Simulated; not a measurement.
# La2Rb2O4Sm2, PBE +U: a self-consistent calculation at fixed positions

Program: an electronic-structure code (development build), plane waves with its own PAW datasets. The cell is a stack of two films. It was generated, and needn't be a real material.

## Input

Lengths are in Å, energies in eV and positions fractional. Keys for the starting density, mixing and convergence are left out.

```yaml
crystal:
  lattice:
    - [3.67708, 0.062352, -0.001491]
    - [-1.892538, -3.191466, 0.029653]
    - [-0.00828, -0.185421, 20.32976]
  atoms:
    - { symbol: La, position: [0.083797, 0.979044, 0.113786] }
    - { symbol: La, position: [0.436158, 0.744978, 0.444414] }
    - { symbol: Rb, position: [0.757424, 0.259874, 0.277023] }
    - { symbol: Rb, position: [0.064301, 0.939177, 0.623468] }
    - { symbol: O, position: [0.405483, 0.575355, 0.162348] }
    - { symbol: O, position: [0.760316, 0.363984, 0.501281] }
    - { symbol: O, position: [0.794262, 0.297472, 0.060059] }
    - { symbol: O, position: [0.193396, 0.027521, 0.384511] }
    - { symbol: Sm, position: [0.351219, 0.488165, 0.77975], spin: 5.0 }
    - { symbol: Sm, position: [0.083479, 0.869895, 0.917024], spin: 5.0 }
  symmetry: { detect: false, time_reversal: true }
kpoints:
  mp_grid: { grid: [6, 6, 1], shift: [0.0, 0.0, 0.0] }
magnetization:
  spin_polarized: true
scf:
  occupations: { method: cold, width: 0.0405 }
  lower_state_search: "off"
hamiltonian:
  pseudopotentials: { kind: paw }
  xc: pbe
  hubbard:
    projectors: all-electron-ortho-atomic
    sites: [{ species: Sm, l: f, u_eff: 5.25 }]
basis:
  ecutwfc: 420
```

## Result

- Free energy: -37800.4723 eV per cell, -3780.0472 eV per atom (its zero depends on the PAW datasets)
- Energy extrapolated to zero smearing: -37800.4724 eV per cell
- Valence electrons: 96
- k-points at the start of the run: 20
- Spin: collinear
- Total spin moment of the cell: about 13.9 μB

Electrons near each atom are the smooth valence density's integral over a sphere (radii in Å: La 1.40, Rb 1.40, O 0.95, Sm 1.40). The spheres may overlap, only waves up to 11 Å⁻¹ are summed, and the values aren't ionic charges. The spin moments are the program's own, from other spheres that don't overlap.

| Atom | Electrons | Spin moment, μB |
|---|---|---|
| La 1 | 8.54 | 0.00 |
| La 2 | 8.51 | 0.00 |
| Rb 3 | 7.49 | 0.00 |
| Rb 4 | 7.49 | 0.05 |
| O 5 | 5.71 | 0.00 |
| O 6 | 5.64 | 0.01 |
| O 7 | 5.62 | -0.01 |
| O 8 | 5.69 | 0.00 |
| Sm 9 | 13.92 | 6.29 |
| Sm 10 | 13.85 | 6.25 |

Long-wave Fourier components of the smooth valence density, as its integral over the cell times exp(-iG·r), in electrons:

| h k l | d, Å | Re | Im |
|---|---|---|---|
| 0 0 1 | 20.327 | 5.07 | -1.15 |
| 0 0 2 | 10.164 | 3.29 | 5.90 |
| 0 0 3 | 6.776 | -13.7 | -11.5 |
| 0 0 4 | 5.082 | -7.15 | 3.27 |
| 0 0 5 | 4.065 | -5.56 | 3.90 |
| 0 0 6 | 3.388 | -16.4 | 18.4 |
| 1 -1 0 | 3.225 | 4.94 | -6.79 |
| 1 -1 -1 | 3.190 | 4.31 | -12.2 |
| 1 -1 1 | 3.180 | 4.61 | 7.78 |
| 0 1 0 | 3.159 | 1.10 | 1.45 |
| 1 0 0 | 3.131 | 5.76 | -11.0 |
| 0 1 1 | 3.130 | -6.15 | -1.88 |
| 0 1 -1 | 3.112 | 6.91 | 7.24 |
| 1 0 1 | 3.099 | 16.4 | -1.62 |

This state isn't known to be the ground state. An open f shell has many self-consistent states, and a run often ends in a higher one.
